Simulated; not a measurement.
# Te6Sn2In2, PBE with spin-orbit coupling: a self-consistent calculation at fixed positions

Program: an electronic-structure code (development build), plane waves with its own PAW datasets. The cell is a known structure type with other elements put in, at an estimated volume. It was generated, and needn't be a real material.

## Input

Lengths are in Å, energies in eV and positions fractional. Keys for the starting density, mixing and convergence are left out.

```yaml
crystal:
  lattice:
    - [2.161547, 3.743905, 0.0]
    - [-2.161547, 3.743905, 0.0]
    - [0.0, 0.0, 15.723789]
  atoms:
    - { symbol: Te, position: [0.3333, 0.3334, 0.0861] }
    - { symbol: Te, position: [0.6666, 0.6667, 0.5861] }
    - { symbol: Te, position: [0.3333, 0.3334, 0.4139] }
    - { symbol: Te, position: [0.6667, 0.6667, 0.9139] }
    - { symbol: Te, position: [0.0, 0.0, 0.25] }
    - { symbol: Te, position: [0.0, 0.0, 0.75] }
    - { symbol: Sn, position: [0.3333, 0.3334, 0.25] }
    - { symbol: Sn, position: [0.6666, 0.6667, 0.75] }
    - { symbol: In, position: [0.0, 0.0, 0.0] }
    - { symbol: In, position: [0.0, 0.0, 0.5] }
kpoints:
  mp_grid: { grid: [5, 5, 2], shift: [0.0, 0.0, 0.5] }
magnetization:
  noncollinear: true
  spin_orbit: true
scf:
  occupations: { method: fermi_dirac, width: 0.0833 }
hamiltonian:
  pseudopotentials: { kind: paw_fr }
  xc: pbe
basis:
  ecutwfc: 420
```

## Result

- Free energy: -65139.4822 eV per cell, -6513.9482 eV per atom (its zero depends on the PAW datasets)
- Energy extrapolated to zero smearing: -65139.4647 eV per cell
- Valence electrons: 150
- k-points at the start of the run: 25
- Spin: spinor wavefunctions, with every site's spin moment under 0.01 μB

Electrons near each atom are the smooth valence density's integral over a sphere (radii in Å: Te 1.40, Sn 1.40, In 1.40). The spheres may overlap, only waves up to 11 Å⁻¹ are summed, and the values aren't ionic charges.

| Atom | Electrons |
|---|---|
| Te 1 | 14.35 |
| Te 2 | 14.35 |
| Te 3 | 14.35 |
| Te 4 | 14.35 |
| Te 5 | 14.59 |
| Te 6 | 14.59 |
| Sn 7 | 12.90 |
| Sn 8 | 12.90 |
| In 9 | 11.58 |
| In 10 | 11.58 |

Long-wave Fourier components of the smooth valence density, as its integral over the cell times exp(-iG·r), in electrons:

| h k l | d, Å | Re | Im |
|---|---|---|---|
| 0 0 2 | 7.862 | -3.44 | 0.00 |
| 0 0 4 | 3.931 | 35.1 | 0.00 |
| 0 1 0 | 3.744 | 8.33 | 0.01 |
| 1 0 0 | 3.744 | 8.33 | -0.01 |
| 1 1 0 | 3.744 | 8.34 | 0.00 |
| 0 1 1 | 3.642 | -35.8 | 0.01 |
| 0 1 -1 | 3.642 | 35.8 | -0.01 |
| 1 0 1 | 3.642 | -35.8 | -0.01 |
| 1 0 -1 | 3.642 | 35.9 | 0.01 |
| 1 1 1 | 3.642 | 35.8 | 0.00 |
| 1 1 -1 | 3.642 | -35.9 | 0.01 |
| 0 1 2 | 3.380 | -5.03 | 0.00 |
| 0 1 -2 | 3.380 | -5.03 | 0.00 |
| 1 0 2 | 3.380 | -5.03 | 0.01 |

This state isn't known to be the ground state.
